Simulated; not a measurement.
# AuRu, HSE06: a self-consistent calculation at fixed positions

Program: an electronic-structure code (development build), plane waves with its own PAW datasets. The cell is a known structure type with other elements put in, at an estimated volume. It was generated, and needn't be a real material.

## Input

Lengths are in Å, energies in eV and positions fractional. Keys for the starting density, mixing and convergence are left out.

```yaml
crystal:
  lattice:
    - [3.035005, 0.0, 0.0]
    - [0.0, 3.035005, 0.0]
    - [0.0, 0.0, 3.035005]
  atoms:
    - { symbol: Au, position: [0.0, 0.0, 0.0] }
    - { symbol: Ru, position: [0.5, 0.5, 0.5] }
kpoints:
  mp_grid: { grid: [4, 4, 4], shift: [0, 0, 0] }
magnetization:
  spin_polarized: false
scf:
  occupations: { method: fermi_dirac }
hamiltonian:
  pseudopotentials: { kind: paw }
  xc: hse06
basis:
  ecutwfc: 420
```

## Result

The hybrid ran on the mesh above. Its free energy and density were then corrected to a 6×6×6 mesh, by adding the change that a PBE run showed between the two meshes.

- Free energy: -19030.8976 eV per cell, -9515.4488 eV per atom (its zero depends on the PAW datasets)
- Valence electrons: 35
- k-points at the start of the run: 10
- Spin: not polarised

Electrons near each atom are the smooth valence density's integral over a sphere (radii in Å: Au 1.40, Ru 1.40). The spheres may overlap, only waves up to 11 Å⁻¹ are summed, and the values aren't ionic charges.

| Atom | Electrons |
|---|---|
| Au 1 | 18.34 |
| Ru 2 | 15.37 |

Long-wave Fourier components of the smooth valence density, as its integral over the cell times exp(-iG·r), in electrons:

| h k l | d, Å | Re | Im |
|---|---|---|---|
| 0 0 1 | 3.035 | 2.08 | 0.00 |
| 0 1 0 | 3.035 | 2.08 | 0.00 |
| 1 0 0 | 3.035 | 2.08 | 0.00 |
| 0 1 1 | 2.146 | 14.3 | 0.00 |
| 0 1 -1 | 2.146 | 14.3 | 0.00 |
| 1 0 1 | 2.146 | 14.3 | 0.00 |
| 1 0 -1 | 2.146 | 14.3 | 0.00 |
| 1 1 0 | 2.146 | 14.3 | 0.00 |
| 1 -1 0 | 2.146 | 14.3 | 0.00 |
| 1 1 1 | 1.752 | 0.98 | 0.00 |
| 1 1 -1 | 1.752 | 0.98 | 0.00 |
| 1 -1 1 | 1.752 | 0.98 | 0.00 |
| 1 -1 -1 | 1.752 | 0.98 | 0.00 |
| 0 0 2 | 1.518 | 7.13 | 0.00 |

This state isn't known to be the ground state.
